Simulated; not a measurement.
# Mg4La2, PBE: a self-consistent calculation at fixed positions

Program: an electronic-structure code (development build), plane waves with its own PAW datasets. The cell is a known structure type with other elements put in, then strained and with its atoms displaced. It was generated, and needn't be a real material.

## Input

Lengths are in Å, energies in eV and positions fractional. Keys for the starting density, mixing and convergence are left out.

```yaml
crystal:
  lattice:
    - [0.031107, 4.411316, 4.292471]
    - [4.450633, -0.024873, 4.34845]
    - [4.566957, 4.58362, -0.141197]
  atoms:
    - { symbol: Mg, position: [0.681861, 0.643137, 0.565091] }
    - { symbol: Mg, position: [0.108362, 0.608752, 0.61692] }
    - { symbol: Mg, position: [0.630142, 0.628862, 0.124787] }
    - { symbol: Mg, position: [0.646818, 0.1304, 0.604994] }
    - { symbol: La, position: [0.988112, 0.018319, 0.003552] }
    - { symbol: La, position: [0.268515, 0.228312, 0.23658] }
kpoints:
  mp_grid: { grid: [4, 4, 4], shift: [0.5, 0.5, 0.0] }
magnetization:
  spin_polarized: false
scf:
  occupations: { method: fermi_dirac }
  lower_state_search: "off"
hamiltonian:
  pseudopotentials: { kind: paw }
  xc: pbe
basis:
  ecutwfc: 420
```

## Result

- Free energy: -20195.8750 eV per cell, -3365.9792 eV per atom (its zero depends on the PAW datasets)
- Energy extrapolated to zero smearing: -20195.7756 eV per cell
- Valence electrons: 62
- k-points at the start of the run: 32
- Spin: not polarised

Electrons near each atom are the smooth valence density's integral over a sphere (radii in Å: Mg 1.40, La 1.40). The spheres may overlap, only waves up to 11 Å⁻¹ are summed, and the values aren't ionic charges.

| Atom | Electrons |
|---|---|
| Mg 1 | 8.92 |
| Mg 2 | 8.90 |
| Mg 3 | 8.89 |
| Mg 4 | 8.89 |
| La 5 | 8.18 |
| La 6 | 8.17 |

Long-wave Fourier components of the smooth valence density, as its integral over the cell times exp(-iG·r), in electrons:

| h k l | d, Å | Re | Im |
|---|---|---|---|
| 0 0 1 | 5.319 | -6.92 | 0.69 |
| 0 1 0 | 5.140 | -3.71 | 3.92 |
| 1 1 1 | 5.098 | -3.87 | -6.65 |
| 1 0 0 | 5.054 | -1.47 | 8.84 |
| 1 0 1 | 4.505 | -0.97 | 0.47 |
| 0 1 1 | 4.491 | 2.98 | -2.05 |
| 1 1 0 | 4.387 | -4.54 | 0.22 |
| 1 1 2 | 3.233 | 8.64 | 1.62 |
| 0 1 -1 | 3.214 | 7.90 | -1.88 |
| 1 0 -1 | 3.167 | 6.30 | -7.33 |
| 1 -1 0 | 3.131 | 7.98 | -1.30 |
| 1 2 1 | 3.110 | 7.79 | 4.28 |
| 2 1 1 | 3.076 | 9.20 | -1.33 |
| 1 0 2 | 2.772 | 11.3 | 14.2 |

This state isn't known to be the ground state.
